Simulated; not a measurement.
# Ho2Ti10, r2SCAN: a self-consistent calculation at fixed positions

Program: an electronic-structure code (development build), plane waves with its own PAW datasets. The cell is a known structure type with other elements put in, at an estimated volume. It was generated, and needn't be a real material.

## Input

Lengths are in Å, energies in eV and positions fractional. Keys for the starting density, mixing and convergence are left out.

```yaml
crystal:
  lattice:
    - [2.59884354, 4.5013324, 0.0]
    - [-2.59884255, 4.5013324, 4.23546814]
    - [5.19768609, 0.0, 4.23546814]
  atoms:
    - { symbol: Ho, position: [0.0, 0.0, 0.0], spin: 4.0 }
    - { symbol: Ho, position: [0.5, 0.5, 0.5], spin: 4.0 }
    - { symbol: Ti, position: [0.0, 0.6667, 0.3333], spin: 1.0 }
    - { symbol: Ti, position: [0.5, 0.1667, 0.8333], spin: 1.0 }
    - { symbol: Ti, position: [0.49995, 0.83335, 0.16665], spin: 1.0 }
    - { symbol: Ti, position: [0.99995, 0.33335, 0.66665], spin: 1.0 }
    - { symbol: Ti, position: [0.0, 0.0, 0.5], spin: 1.0 }
    - { symbol: Ti, position: [0.5, 0.5, 0.0], spin: 1.0 }
    - { symbol: Ti, position: [0.25, 0.25, 0.25], spin: 1.0 }
    - { symbol: Ti, position: [0.75, 0.75, 0.75], spin: 1.0 }
    - { symbol: Ti, position: [0.0, 0.5, 0.0], spin: 1.0 }
    - { symbol: Ti, position: [0.5, 0.0, 0.5], spin: 1.0 }
kpoints:
  mp_grid: { grid: [4, 3, 3], shift: [0.0, 0.0, 0.0] }
magnetization:
  spin_polarized: true
scf:
  occupations: { method: tetrahedron }
hamiltonian:
  pseudopotentials: { kind: paw }
  xc: r2scan
basis:
  ecutwfc: 500
```

## Result

- Free energy: -47700.4489 eV per cell, -3975.0374 eV per atom (its zero depends on the PAW datasets)
- Valence electrons: 162
- k-points at the start of the run: 19
- Spin: collinear
- Total spin moment of the cell: about 13.8 μB

Electrons near each atom are the smooth valence density's integral over a sphere (radii in Å: Ho 1.40, Ti 1.40). The spheres may overlap, only waves up to 11 Å⁻¹ are summed, and the values aren't ionic charges. The spin moments are the program's own, from other spheres that don't overlap.

| Atom | Electrons | Spin moment, μB |
|---|---|---|
| Ho 1 | 18.96 | 4.15 |
| Ho 2 | 18.96 | 4.15 |
| Ti 3 | 11.37 | 0.23 |
| Ti 4 | 11.37 | 0.23 |
| Ti 5 | 11.37 | 0.23 |
| Ti 6 | 11.37 | 0.23 |
| Ti 7 | 11.40 | 0.38 |
| Ti 8 | 11.40 | 0.38 |
| Ti 9 | 11.40 | 0.44 |
| Ti 10 | 11.40 | 0.44 |
| Ti 11 | 11.40 | 0.40 |
| Ti 12 | 11.40 | 0.40 |

Long-wave Fourier components of the smooth valence density, as its integral over the cell times exp(-iG·r), in electrons:

| h k l | d, Å | Re | Im |
|---|---|---|---|
| 1 1 0 | 4.501 | -4.23 | 0.00 |
| 1 0 1 | 4.501 | -4.25 | -0.01 |
| 0 1 -1 | 4.501 | -4.24 | 0.01 |
| 0 1 1 | 4.236 | 14.5 | 0.00 |
| 1 0 -1 | 3.085 | 27.5 | 0.00 |
| 1 2 1 | 3.085 | 27.5 | 0.00 |
| 1 1 2 | 3.085 | 27.5 | 0.00 |
| 1 -1 0 | 3.085 | 27.5 | 0.00 |
| 0 0 2 | 3.085 | 27.4 | 0.00 |
| 0 2 0 | 3.085 | 27.4 | 0.00 |
| 2 1 1 | 2.599 | 37.1 | 0.01 |
| 1 2 -1 | 2.599 | 37.0 | -0.01 |
| 1 -1 2 | 2.599 | 37.0 | 0.02 |
| 2 2 0 | 2.251 | 43.3 | 0.00 |

This state isn't known to be the ground state. An open f shell has many self-consistent states, and a run often ends in a higher one.
